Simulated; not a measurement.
# Er2As4Cu2, PBE: a self-consistent calculation at fixed positions

Program: an electronic-structure code (development build), plane waves with its own PAW datasets. The cell is a known structure type with other elements put in, then strained and with its atoms displaced. It was generated, and needn't be a real material.

## Input

Lengths are in Å, energies in eV and positions fractional. Keys for the starting density, mixing and convergence are left out.

```yaml
crystal:
  lattice:
    - [3.957456, 0.019664, 0.064701]
    - [0.019664, 3.788508, -0.060657]
    - [0.164035, -0.153782, 9.632156]
  atoms:
    - { symbol: Er, position: [0.209586, 0.26367, 0.239278] }
    - { symbol: Er, position: [0.75471, 0.745532, 0.7606] }
    - { symbol: As, position: [0.727617, 0.255774, 0.996429] }
    - { symbol: As, position: [0.256988, 0.748538, 0.004938] }
    - { symbol: As, position: [0.723656, 0.747987, 0.330759] }
    - { symbol: As, position: [0.245772, 0.258279, 0.673164] }
    - { symbol: Cu, position: [0.745049, 0.267389, 0.495249] }
    - { symbol: Cu, position: [0.25029, 0.729919, 0.499669] }
kpoints:
  mp_grid: { grid: [5, 5, 2], shift: [0.0, 0.0, 0.5] }
magnetization:
  spin_polarized: false
scf:
  occupations: { method: fermi_dirac }
  lower_state_search: "off"
hamiltonian:
  pseudopotentials: { kind: paw }
  xc: pbe
basis:
  ecutwfc: 420
```

## Result

- Free energy: -56852.5766 eV per cell, -7106.5721 eV per atom (its zero depends on the PAW datasets)
- Energy extrapolated to zero smearing: -56852.0620 eV per cell
- Valence electrons: 142
- k-points at the start of the run: 25
- Spin: not polarised

Electrons near each atom are the smooth valence density's integral over a sphere (radii in Å: Er 1.40, As 1.40, Cu 1.40). The spheres may overlap, only waves up to 11 Å⁻¹ are summed, and the values aren't ionic charges.

| Atom | Electrons |
|---|---|
| Er 1 | 20.13 |
| Er 2 | 20.13 |
| As 3 | 14.07 |
| As 4 | 14.07 |
| As 5 | 14.32 |
| As 6 | 14.28 |
| Cu 7 | 18.68 |
| Cu 8 | 18.69 |

Long-wave Fourier components of the smooth valence density, as the integral over the cell of the density times exp(-iG·r), in electrons:

| h k l | d, Å | Re | Im |
|---|---|---|---|
| 0 0 1 | 9.624 | -19.0 | -0.54 |
| 0 0 2 | 4.812 | 8.91 | 1.18 |
| 1 0 0 | 3.956 | 0.46 | 0.27 |
| 0 1 0 | 3.787 | -6.92 | 0.04 |
| 1 0 1 | 3.703 | -12.9 | -1.96 |
| 1 0 -1 | 3.616 | 11.8 | 1.48 |
| 0 1 -1 | 3.563 | 15.6 | -0.81 |
| 0 1 1 | 3.486 | -8.69 | 0.36 |
| 0 0 3 | 3.208 | 5.71 | -2.50 |
| 1 0 2 | 3.107 | -28.7 | -2.27 |
| 0 1 -2 | 3.024 | 17.0 | 0.03 |
| 1 0 -2 | 3.007 | 16.8 | 2.04 |
| 0 1 2 | 2.930 | -20.3 | 0.66 |
| 1 1 0 | 2.751 | 0.74 | -2.41 |

This state isn't known to be the ground state. Spin polarisation was switched off, and a magnetic state may lie much lower.
